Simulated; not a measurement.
# PrSi2Au2, r2SCAN with spin-orbit coupling: a self-consistent calculation at fixed positions

Program: an electronic-structure code (development build), plane waves with its own PAW datasets. The cell is a crystal's, with a point defect. It was generated, and needn't be a real material.

## Input

Lengths are in Å, energies in eV and positions fractional. Keys for the starting density, mixing and convergence are left out.

```yaml
crystal:
  lattice:
    - [-0.005089, 4.17534, -0.062778]
    - [4.218755, -0.005089, 0.08658]
    - [2.004317, 2.159458, -4.913297]
  atoms:
    - { symbol: Pr, position: [0.99652, 0.005816, 0.000882], spin: 2, spin_axis: [0.07969, 0.55326, 0.82919] }
    - { symbol: Si, position: [0.390146, 0.388793, 0.220342] }
    - { symbol: Au, position: [0.609672, 0.614761, 0.777582] }
    - { symbol: Au, position: [0.747297, 0.251535, 0.504402] }
    - { symbol: Si, position: [0.254539, 0.745816, 0.504719] }
kpoints:
  mp_grid: { grid: [5, 5, 4], shift: [0.0, 0.0, 0.5] }
magnetization:
  noncollinear: true
  spin_orbit: true
scf:
  occupations: { method: fermi_dirac }
hamiltonian:
  pseudopotentials: { kind: paw_fr }
  xc: r2scan
basis:
  ecutwfc: 500
```

## Result

- Free energy: -34489.9835 eV per cell, -6897.9967 eV per atom (its zero depends on the PAW datasets)
- Energy extrapolated to zero smearing: -34489.9374 eV per cell
- Valence electrons: 59
- k-points at the start of the run: 100
- Spin: spinor wavefunctions
- Total spin moment of the cell: about (0.2, 1.2, 1.8) μB

Electrons near each atom are the smooth valence density's integral over a sphere (radii in Å: Pr 1.40, Si 1.40, Au 1.40). The spheres may overlap, only waves up to 11 Å⁻¹ are summed, and the values aren't ionic charges. The spin moments are the program's own, under a smooth weight round each atom that overlaps its neighbours', so an atom can show some of a neighbour's spin and they needn't add up to the total.

| Atom | Electrons | Spin moment (x, y, z), μB |
|---|---|---|
| Pr 1 | 10.50 | 0.15, 1.07, 1.61 |
| Si 2 | 3.97 | 0.00, 0.00, 0.00 |
| Au 3 | 18.54 | 0.00, 0.00, 0.00 |
| Au 4 | 18.30 | 0.00, 0.00, -0.01 |
| Si 5 | 3.54 | 0.00, -0.01, -0.01 |

Long-wave Fourier components of the smooth valence density, as its integral over the cell times exp(-iG·r), in electrons:

| h k l | d, Å | Re | Im |
|---|---|---|---|
| 0 0 1 | 4.920 | -5.79 | 13.4 |
| 0 1 0 | 3.935 | -4.61 | -4.47 |
| 1 0 1 | 3.885 | -4.60 | -20.0 |
| 0 1 1 | 3.819 | -4.30 | 4.27 |
| 1 0 0 | 3.802 | -5.01 | 20.0 |
| 1 -1 0 | 2.968 | 5.43 | 0.46 |
| 1 1 1 | 2.964 | 5.43 | 0.01 |
| 0 1 -1 | 2.642 | 10.1 | 17.7 |
| 1 0 2 | 2.618 | 10.3 | 1.39 |
| 1 -1 1 | 2.600 | 16.8 | 9.58 |
| 1 1 0 | 2.548 | 16.5 | -9.20 |
| 1 0 -1 | 2.542 | 9.77 | -1.11 |
| 0 1 2 | 2.539 | 8.59 | -17.7 |
| 1 1 2 | 2.530 | 16.6 | 8.49 |

A later search on this cell and these settings reached a state 1.9 meV per atom lower, so the state above isn't the ground state. An open f shell has many self-consistent states, and a run often ends in a higher one.
